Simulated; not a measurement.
# NaBa2As2O10, r2SCAN: a self-consistent calculation at fixed positions

Program: an electronic-structure code (development build), plane waves with its own PAW datasets. The cell is a known structure type with other elements put in, at an estimated volume. It was generated, and needn't be a real material.

## Input

Lengths are in Å, energies in eV and positions fractional. Keys for the starting density, mixing and convergence are left out.

```yaml
crystal:
  lattice:
    - [0.0, 5.427522, 0.0]
    - [6.347808, -2.713761, 0.0]
    - [1.530456, 0.0, -6.835102]
  atoms:
    - { symbol: Na, position: [0.5, 0.0, 0.5] }
    - { symbol: Ba, position: [0.16341, 0.32682, 0.79206] }
    - { symbol: Ba, position: [0.83659, 0.67318, 0.20794] }
    - { symbol: As, position: [0.14723, 0.29446, 0.2803] }
    - { symbol: As, position: [0.85277, 0.70554, 0.7197] }
    - { symbol: O, position: [0.4687, 0.9374, 0.2614] }
    - { symbol: O, position: [0.5313, 0.0626, 0.7386] }
    - { symbol: O, position: [0.3696, 0.2848, 0.4158] }
    - { symbol: O, position: [0.0848, 0.7152, 0.5842] }
    - { symbol: O, position: [0.6304, 0.7152, 0.5842] }
    - { symbol: O, position: [0.9152, 0.2848, 0.4158] }
    - { symbol: O, position: [0.2525, 0.505, 0.1305] }
    - { symbol: O, position: [0.7475, 0.495, 0.8695] }
    - { symbol: O, position: [0.0511, 0.1022, 0.1794] }
    - { symbol: O, position: [0.9489, 0.8978, 0.8206] }
kpoints:
  mp_grid: { grid: [4, 3, 3], shift: [0.0, 0.5, 0.5] }
magnetization:
  spin_polarized: false
scf:
  occupations: { method: fermi_dirac, width: 0.0177 }
  lower_state_search: "off"
hamiltonian:
  pseudopotentials: { kind: paw }
  xc: r2scan
basis:
  ecutwfc: 500
```

## Result

- Free energy: -28818.1088 eV per cell, -1921.2073 eV per atom (its zero depends on the PAW datasets)
- Energy extrapolated to zero smearing: -28818.0855 eV per cell
- Valence electrons: 119
- k-points at the start of the run: 19
- Spin: not polarised

Electrons near each atom are the smooth valence density's integral over a sphere (radii in Å: Na 1.40, Ba 1.40, As 1.40, O 0.95). The spheres may overlap, only waves up to 11 Å⁻¹ are summed, and the values aren't ionic charges.

| Atom | Electrons |
|---|---|
| Na 1 | 9.54 |
| Ba 2 | 7.30 |
| Ba 3 | 7.30 |
| As 4 | 19.65 |
| As 5 | 19.65 |
| O 6 | 5.25 |
| O 7 | 5.25 |
| O 8 | 5.92 |
| O 9 | 5.92 |
| O 10 | 5.92 |
| O 11 | 5.92 |
| O 12 | 6.02 |
| O 13 | 6.02 |
| O 14 | 5.95 |
| O 15 | 5.95 |

Long-wave Fourier components of the smooth valence density, as its integral over the cell times exp(-iG·r), in electrons:

| h k l | d, Å | Re | Im |
|---|---|---|---|
| 0 0 1 | 6.835 | -17.2 | 0.00 |
| 0 1 0 | 6.194 | -2.71 | 0.00 |
| 0 1 1 | 5.189 | -33.4 | 0.00 |
| 1 0 0 | 4.971 | 15.2 | 0.00 |
| 1 -1 0 | 4.971 | 15.2 | 0.00 |
| 1 0 1 | 4.199 | -13.5 | 0.00 |
| 1 -1 -1 | 4.199 | -13.5 | 0.00 |
| 0 1 -1 | 4.160 | 16.6 | 0.00 |
| 1 0 -1 | 3.862 | 32.2 | 0.00 |
| 1 -1 1 | 3.862 | 32.2 | 0.00 |
| 0 0 2 | 3.418 | -26.4 | 0.00 |
| 0 1 2 | 3.314 | 23.5 | 0.00 |
| 1 1 0 | 3.287 | -38.3 | 0.00 |
| 1 -2 0 | 3.287 | -38.3 | 0.00 |

This state isn't known to be the ground state.
